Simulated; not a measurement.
# Ag2InLi, PBE: a self-consistent calculation at fixed positions

Program: an electronic-structure code (development build), plane waves with its own PAW datasets. The cell matches entry 1509646 of the Crystallography Open Database, at 1.049 times its volume per atom.

## Input

Lengths are in Å, energies in eV and positions fractional. Keys for the starting density, mixing and convergence are left out.

```yaml
crystal:
  lattice:
    - [0.0, 3.337291, 3.337291]
    - [3.337291, 0.0, 3.337291]
    - [3.337291, 3.337291, 0.0]
  atoms:
    - { symbol: Ag, position: [0.25, 0.25, 0.25] }
    - { symbol: Ag, position: [0.75, 0.75, 0.75] }
    - { symbol: In, position: [0.0, 0.0, 0.0] }
    - { symbol: Li, position: [0.5, 0.5, 0.5] }
kpoints:
  mp_grid: { grid: [5, 5, 5], shift: [0.0, 0.0, 0.0] }
magnetization:
  spin_polarized: false
scf:
  occupations: { method: fermi_dirac }
  lower_state_search: "off"
hamiltonian:
  pseudopotentials: { kind: paw }
  xc: pbe
basis:
  ecutwfc: 420
```

## Result

- Free energy: -20984.5545 eV per cell, -5246.1386 eV per atom (its zero depends on the PAW datasets)
- Energy extrapolated to zero smearing: -20984.5334 eV per cell
- Valence electrons: 54
- k-points at the start of the run: 10
- Spin: not polarised

Electrons near each atom are the smooth valence density's integral over a sphere (radii in Å: Ag 1.40, In 1.40, Li 1.40). The spheres may overlap, only waves up to 11 Å⁻¹ are summed, and the values aren't ionic charges.

| Atom | Electrons |
|---|---|
| Ag 1 | 18.04 |
| Ag 2 | 18.04 |
| In 3 | 11.50 |
| Li 4 | 2.67 |

Long-wave Fourier components of the smooth valence density, as its integral over the cell times exp(-iG·r), in electrons:

| h k l | d, Å | Re | Im |
|---|---|---|---|
| 0 0 1 | 3.854 | 6.98 | 0.00 |
| 0 1 0 | 3.854 | 6.98 | 0.00 |
| 1 0 0 | 3.854 | 6.98 | 0.00 |
| 1 1 1 | 3.854 | 6.98 | 0.00 |
| 0 1 1 | 3.337 | -16.9 | 0.00 |
| 1 0 1 | 3.337 | -16.9 | 0.00 |
| 1 1 0 | 3.337 | -16.9 | 0.00 |
| 0 1 -1 | 2.360 | 27.8 | 0.00 |
| 1 0 -1 | 2.360 | 27.8 | 0.00 |
| 1 1 2 | 2.360 | 27.8 | 0.00 |
| 1 2 1 | 2.360 | 27.8 | 0.00 |
| 1 -1 0 | 2.360 | 27.8 | 0.00 |
| 2 1 1 | 2.360 | 27.8 | 0.00 |
| 0 1 2 | 2.013 | 3.28 | 0.00 |

This state isn't known to be the ground state.
